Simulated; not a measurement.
# Al3Si2O2, r2SCAN0: a self-consistent calculation at fixed positions

Program: an electronic-structure code (development build), plane waves with its own PAW datasets. The cell is a known structure type with other elements put in, then strained and with its atoms displaced. It was generated, and needn't be a real material.

## Input

Lengths are in Å, energies in eV and positions fractional. Keys for the starting density, mixing and convergence are left out.

```yaml
crystal:
  lattice:
    - [0.01191, 3.524591, -0.07642]
    - [4.404863, -1.747328, 0.140055]
    - [0.946419, 0.126364, -5.638585]
  atoms:
    - { symbol: Al, position: [0.28054, 0.597294, 0.863246] }
    - { symbol: Al, position: [0.747469, 0.409761, 0.134896] }
    - { symbol: Si, position: [0.146602, 0.179921, 0.39427] }
    - { symbol: Si, position: [0.92833, 0.86758, 0.631024] }
    - { symbol: Al, position: [0.931147, 0.999714, 0.043371] }
    - { symbol: O, position: [0.595989, 0.312414, 0.684234] }
    - { symbol: O, position: [0.40374, 0.733823, 0.384027] }
kpoints:
  mp_grid: { grid: [4, 3, 2], shift: [0, 0, 0] }
magnetization:
  spin_polarized: false
scf:
  occupations: { method: fermi_dirac, width: 0.0474 }
hamiltonian:
  pseudopotentials: { kind: paw }
  xc: r2scan0
basis:
  ecutwfc: 500
```

## Result

The hybrid ran on the mesh above. Its free energy and density were then corrected to a 6×4×3 mesh, by adding the change that an r2SCAN run showed between the two meshes.

- Free energy: -4022.4893 eV per cell, -574.6413 eV per atom (its zero depends on the PAW datasets)
- Valence electrons: 29
- k-points at the start of the run: 14
- Spin: not polarised

Electrons near each atom are the smooth valence density's integral over a sphere (radii in Å: Al 1.40, Si 1.40, O 0.95). The spheres may overlap, only waves up to 11 Å⁻¹ are summed, and the values aren't ionic charges.

| Atom | Electrons |
|---|---|
| Al 1 | 2.49 |
| Al 2 | 2.62 |
| Si 3 | 3.97 |
| Si 4 | 3.90 |
| Al 5 | 2.37 |
| O 6 | 5.52 |
| O 7 | 5.51 |

Long-wave Fourier components of the smooth valence density, as its integral over the cell times exp(-iG·r), in electrons:

| h k l | d, Å | Re | Im |
|---|---|---|---|
| 0 0 1 | 5.655 | -6.08 | 1.18 |
| 0 1 0 | 4.367 | -1.02 | 0.03 |
| 0 1 1 | 3.723 | 4.16 | -2.66 |
| 1 -1 0 | 3.266 | -0.82 | -0.37 |
| 1 0 0 | 3.266 | -5.17 | -0.14 |
| 0 1 -1 | 3.240 | -5.17 | -0.25 |
| 1 0 1 | 2.951 | -0.67 | 0.62 |
| 1 -1 -1 | 2.845 | -5.62 | -1.37 |
| 0 0 2 | 2.828 | -2.08 | 0.91 |
| 1 -1 1 | 2.813 | 7.05 | -0.33 |
| 1 0 -1 | 2.720 | 7.35 | 1.96 |
| 0 1 2 | 2.545 | -5.05 | 3.37 |
| 1 0 2 | 2.244 | 5.41 | -2.43 |
| 1 -2 0 | 2.244 | 6.81 | 1.99 |

This state isn't known to be the ground state.
